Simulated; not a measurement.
# Al3Tb2Si2, a composed functional: a self-consistent calculation at fixed positions

Program: an electronic-structure code (development build), plane waves with its own PAW datasets. The cell is a known structure type with other elements put in, at an estimated volume. It was generated, and needn't be a real material.

## Input

Lengths are in Å, energies in eV and positions fractional. Keys for the starting density, mixing and convergence are left out.

```yaml
crystal:
  lattice:
    - [0.0, 4.00207, 0.0]
    - [5.023117, -2.001035, 0.0]
    - [1.211493, 0.0, -6.431348]
  atoms:
    - { symbol: Al, position: [0.3052, 0.6104, 0.8659] }
    - { symbol: Al, position: [0.6948, 0.3896, 0.1341] }
    - { symbol: Tb, position: [0.61937, 0.23874, 0.67742] }
    - { symbol: Tb, position: [0.38063, 0.76126, 0.32258] }
    - { symbol: Si, position: [0.0936, 0.1872, 0.3617] }
    - { symbol: Si, position: [0.9064, 0.8128, 0.6383] }
    - { symbol: Al, position: [0.0, 0.0, 0.0] }
kpoints:
  mp_grid: { grid: [5, 4, 3], shift: [0.0, 0.5, 0.5] }
magnetization:
  spin_polarized: false
scf:
  occupations: { method: methfessel_paxton, width: 0.0124 }
  lower_state_search: "off"
hamiltonian:
  pseudopotentials: { kind: paw }
  xc: { exchange: { rpw86: 0.68, pbe: 0.32 }, correlation: pbe }
basis:
  ecutwfc: 420
```

## Result

- Free energy: -22889.9732 eV per cell, -3269.9962 eV per atom (its zero depends on the PAW datasets)
- Energy extrapolated to zero smearing: -22889.9732 eV per cell
- Valence electrons: 55
- k-points at the start of the run: 30
- Spin: not polarised

Electrons near each atom are the smooth valence density's integral over a sphere (radii in Å: Al 1.40, Tb 1.40, Si 1.40). The spheres may overlap, only waves up to 11 Å⁻¹ are summed, and the values aren't ionic charges.

| Atom | Electrons |
|---|---|
| Al 1 | 2.16 |
| Al 2 | 2.16 |
| Tb 3 | 17.01 |
| Tb 4 | 17.01 |
| Si 5 | 3.59 |
| Si 6 | 3.59 |
| Al 7 | 2.11 |

Long-wave Fourier components of the smooth valence density, as its integral over the cell times exp(-iG·r), in electrons:

| h k l | d, Å | Re | Im |
|---|---|---|---|
| 0 0 1 | 6.431 | -13.7 | 0.00 |
| 0 1 0 | 4.936 | 3.24 | 0.00 |
| 0 1 1 | 4.321 | 19.6 | 0.00 |
| 1 0 0 | 3.709 | -16.4 | 0.00 |
| 1 -1 0 | 3.709 | -16.4 | 0.00 |
| 0 1 -1 | 3.607 | -22.1 | 0.00 |
| 1 0 1 | 3.314 | -8.56 | 0.00 |
| 1 -1 -1 | 3.314 | -8.56 | 0.00 |
| 0 0 2 | 3.216 | -14.9 | 0.00 |
| 1 0 -1 | 3.120 | 21.5 | 0.00 |
| 1 -1 1 | 3.120 | 21.5 | 0.00 |
| 0 1 2 | 2.956 | -17.3 | 0.00 |
| 1 1 0 | 2.542 | 12.7 | 0.00 |
| 1 -2 0 | 2.542 | 12.8 | 0.00 |

This state isn't known to be the ground state.
